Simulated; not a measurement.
# F6PtMn, PBEsol with spin-orbit coupling: a self-consistent calculation at fixed positions

Program: an electronic-structure code (development build), plane waves with its own PAW datasets. The cell matches entry 1536610 of the Crystallography Open Database, at 1.035 times its volume per atom.

## Input

Lengths are in Å, energies in eV and positions fractional. Keys for the starting density, mixing and convergence are left out.

```yaml
crystal:
  lattice:
    - [2.57417422, 1.48620378, 4.79770444]
    - [-2.57417422, 1.48620378, 4.79770444]
    - [0.0, -2.97239746, 4.79770444]
  atoms:
    - { symbol: F, position: [0.239, 0.649, 0.872] }
    - { symbol: F, position: [0.872, 0.239, 0.649] }
    - { symbol: F, position: [0.649, 0.872, 0.239] }
    - { symbol: F, position: [0.761, 0.351, 0.128] }
    - { symbol: F, position: [0.128, 0.761, 0.351] }
    - { symbol: F, position: [0.351, 0.128, 0.761] }
    - { symbol: Pt, position: [0.0, 0.0, 0.0] }
    - { symbol: Mn, position: [0.5, 0.5, 0.5], spin: 4.5, spin_axis: [-0.00883, 0.65595, 0.75475] }
kpoints:
  mp_grid: { grid: [4, 4, 4], shift: [0.5, 0.5, 0.5] }
magnetization:
  noncollinear: true
  spin_orbit: true
scf:
  occupations: { method: gaussian, width: 0.224 }
hamiltonian:
  pseudopotentials: { kind: paw_fr }
  xc: pbesol
basis:
  ecutwfc: 420
```

## Result

- Free energy: -21086.5294 eV per cell, -2635.8162 eV per atom (its zero depends on the PAW datasets)
- Energy extrapolated to zero smearing: -21086.5294 eV per cell
- Valence electrons: 75
- k-points at the start of the run: 32
- Spin: spinor wavefunctions
- Total spin moment of the cell: about (0.0, 3.3, 3.8) μB

Electrons near each atom are the smooth valence density's integral over a sphere (radii in Å: F 0.96, Pt 1.40, Mn 1.40). The spheres may overlap, only waves up to 11 Å⁻¹ are summed, and the values aren't ionic charges. The spin moments are the program's own, under a smooth weight round each atom that overlaps its neighbours', so an atom can show some of a neighbour's spin and they needn't add up to the total.

| Atom | Electrons | Spin moment (x, y, z), μB |
|---|---|---|
| F 1 | 6.74 | 0.00, 0.12, 0.14 |
| F 2 | 6.74 | 0.00, 0.12, 0.14 |
| F 3 | 6.74 | 0.00, 0.12, 0.14 |
| F 4 | 6.74 | 0.00, 0.12, 0.14 |
| F 5 | 6.74 | 0.00, 0.12, 0.14 |
| F 6 | 6.74 | 0.00, 0.12, 0.14 |
| Pt 7 | 17.79 | 0.01, 0.10, 0.11 |
| Mn 8 | 14.20 | -0.04, 2.73, 3.14 |

Long-wave Fourier components of the smooth valence density, as its integral over the cell times exp(-iG·r), in electrons:

| h k l | d, Å | Re | Im |
|---|---|---|---|
| 1 1 1 | 4.798 | 4.13 | 0.00 |
| 1 0 0 | 4.259 | 3.51 | 0.00 |
| 0 1 0 | 4.259 | 3.51 | 0.00 |
| 0 0 1 | 4.259 | 3.51 | 0.00 |
| 1 1 0 | 3.790 | 30.4 | 0.00 |
| 0 1 1 | 3.790 | 30.4 | 0.00 |
| 1 0 1 | 3.790 | 30.4 | 0.00 |
| 2 1 1 | 2.800 | 14.3 | 0.00 |
| 1 2 1 | 2.800 | 14.3 | 0.00 |
| 1 1 2 | 2.800 | 14.3 | 0.00 |
| 1 0 -1 | 2.574 | 5.14 | 0.00 |
| 0 1 -1 | 2.574 | 5.14 | 0.00 |
| 1 -1 0 | 2.574 | 5.14 | 0.00 |
| 2 2 1 | 2.418 | -1.45 | 0.00 |

This state isn't known to be the ground state.
